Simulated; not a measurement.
# LaPb3Sn, r2SCAN: a self-consistent calculation at fixed positions

Program: an electronic-structure code (development build), plane waves with its own PAW datasets. The cell is a crystal's, with a point defect. It was generated, and needn't be a real material.

## Input

Lengths are in Å, energies in eV and positions fractional. Keys for the starting density, mixing and convergence are left out.

```yaml
crystal:
  lattice:
    - [5.154658, 0.045828, -0.021098]
    - [0.045828, 5.242861, -0.02689]
    - [-0.021098, -0.02689, 5.261776]
  atoms:
    - { symbol: La, position: [0.999561, 0.987141, 0.99588] }
    - { symbol: Pb, position: [0.006751, 0.494178, 0.534593] }
    - { symbol: Pb, position: [0.480482, 0.993571, 0.503578] }
    - { symbol: Pb, position: [0.512604, 0.504228, 0.997752] }
    - { symbol: Sn, position: [0.516983, 0.436851, 0.511599] }
kpoints:
  mp_grid: { grid: [4, 4, 4], shift: [0.5, 0.0, 0.5] }
magnetization:
  spin_polarized: false
scf:
  occupations: { method: fermi_dirac, width: 0.0519 }
  lower_state_search: "off"
hamiltonian:
  pseudopotentials: { kind: paw }
  xc: r2scan
basis:
  ecutwfc: 500
```

## Result

- Free energy: -48061.7421 eV per cell, -9612.3484 eV per atom (its zero depends on the PAW datasets)
- Energy extrapolated to zero smearing: -48061.7202 eV per cell
- Valence electrons: 67
- k-points at the start of the run: 32
- Spin: not polarised

Electrons near each atom are the smooth valence density's integral over a sphere (radii in Å: La 1.40, Pb 1.40, Sn 1.40). The spheres may overlap, only waves up to 11 Å⁻¹ are summed, and the values aren't ionic charges.

| Atom | Electrons |
|---|---|
| La 1 | 8.12 |
| Pb 2 | 12.30 |
| Pb 3 | 12.37 |
| Pb 4 | 12.26 |
| Sn 5 | 12.93 |

Long-wave Fourier components of the smooth valence density, as its integral over the cell times exp(-iG·r), in electrons:

| h k l | d, Å | Re | Im |
|---|---|---|---|
| 0 0 1 | 5.261 | -14.8 | 3.85 |
| 0 1 0 | 5.242 | -14.2 | -3.40 |
| 1 0 0 | 5.154 | -14.8 | 0.26 |
| 0 1 -1 | 3.732 | 4.47 | 6.72 |
| 1 1 0 | 3.708 | 5.40 | 0.78 |
| 1 0 -1 | 3.697 | 5.82 | 0.10 |
| 0 1 1 | 3.695 | 5.04 | 1.94 |
| 1 0 1 | 3.667 | 5.82 | 2.30 |
| 1 -1 0 | 3.643 | 4.48 | -5.48 |
| 1 1 -1 | 3.049 | 18.8 | -0.63 |
| 1 1 1 | 3.013 | 18.2 | -2.63 |
| 1 -1 1 | 2.997 | 19.2 | 2.25 |
| 1 -1 -1 | 2.993 | 18.8 | 4.33 |
| 0 0 2 | 2.631 | 28.9 | -3.69 |

This state isn't known to be the ground state.
